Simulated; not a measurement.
# SrP2Mn2, r2SCAN: a self-consistent calculation at fixed positions

Program: an electronic-structure code (development build), plane waves with its own PAW datasets. The cell is a known structure type with other elements put in, at an estimated volume. It was generated, and needn't be a real material.

## Input

Lengths are in Å, energies in eV and positions fractional. Keys for the starting density, mixing and convergence are left out.

```yaml
crystal:
  lattice:
    - [0.0, 3.955274, 0.0]
    - [3.955274, 0.0, 0.0]
    - [1.977637, 1.977637, -6.398295]
  atoms:
    - { symbol: Sr, position: [0.0, 0.0, 0.0] }
    - { symbol: P, position: [0.357, 0.357, 0.286] }
    - { symbol: P, position: [0.643, 0.643, 0.714] }
    - { symbol: Mn, position: [0.75, 0.25, 0.5] }
    - { symbol: Mn, position: [0.25, 0.75, 0.5] }
kpoints:
  mp_grid: { grid: [5, 5, 3], shift: [0.5, 0.5, 0.5] }
magnetization:
  spin_polarized: false
scf:
  occupations: { method: fermi_dirac, width: 0.0127 }
  lower_state_search: "off"
hamiltonian:
  pseudopotentials: { kind: paw }
  xc: r2scan
basis:
  ecutwfc: 500
```

## Result

- Free energy: -12883.3894 eV per cell, -2576.6779 eV per atom (its zero depends on the PAW datasets)
- Energy extrapolated to zero smearing: -12883.3880 eV per cell
- Valence electrons: 50
- k-points at the start of the run: 24
- Spin: not polarised

Electrons near each atom are the smooth valence density's integral over a sphere (radii in Å: Sr 1.40, P 1.39, Mn 1.40). The spheres may overlap, only waves up to 11 Å⁻¹ are summed, and the values aren't ionic charges.

| Atom | Electrons |
|---|---|
| Sr 1 | 7.97 |
| P 2 | 4.68 |
| P 3 | 4.68 |
| Mn 4 | 14.60 |
| Mn 5 | 14.60 |

Long-wave Fourier components of the smooth valence density, as the integral over the cell of the density times exp(-iG·r), in electrons:

| h k l | d, Å | Re | Im |
|---|---|---|---|
| 0 0 1 | 6.398 | -21.3 | 0.00 |
| 0 1 0 | 3.779 | 2.44 | 0.00 |
| 0 1 1 | 3.779 | 2.44 | 0.00 |
| 1 0 0 | 3.779 | 2.44 | 0.00 |
| 1 0 1 | 3.779 | 2.44 | 0.00 |
| 0 0 2 | 3.199 | 22.8 | 0.00 |
| 0 1 2 | 2.900 | 7.32 | 0.00 |
| 0 1 -1 | 2.900 | 7.32 | 0.00 |
| 1 0 2 | 2.900 | 7.32 | 0.00 |
| 1 0 -1 | 2.900 | 7.32 | 0.00 |
| 1 1 1 | 2.797 | -12.5 | 0.00 |
| 1 -1 0 | 2.797 | -12.5 | 0.00 |
| 1 1 0 | 2.563 | 21.9 | 0.00 |
| 1 1 2 | 2.563 | 21.9 | 0.00 |

This state isn't known to be the ground state. Spin polarisation was switched off, and a magnetic state may lie much lower.
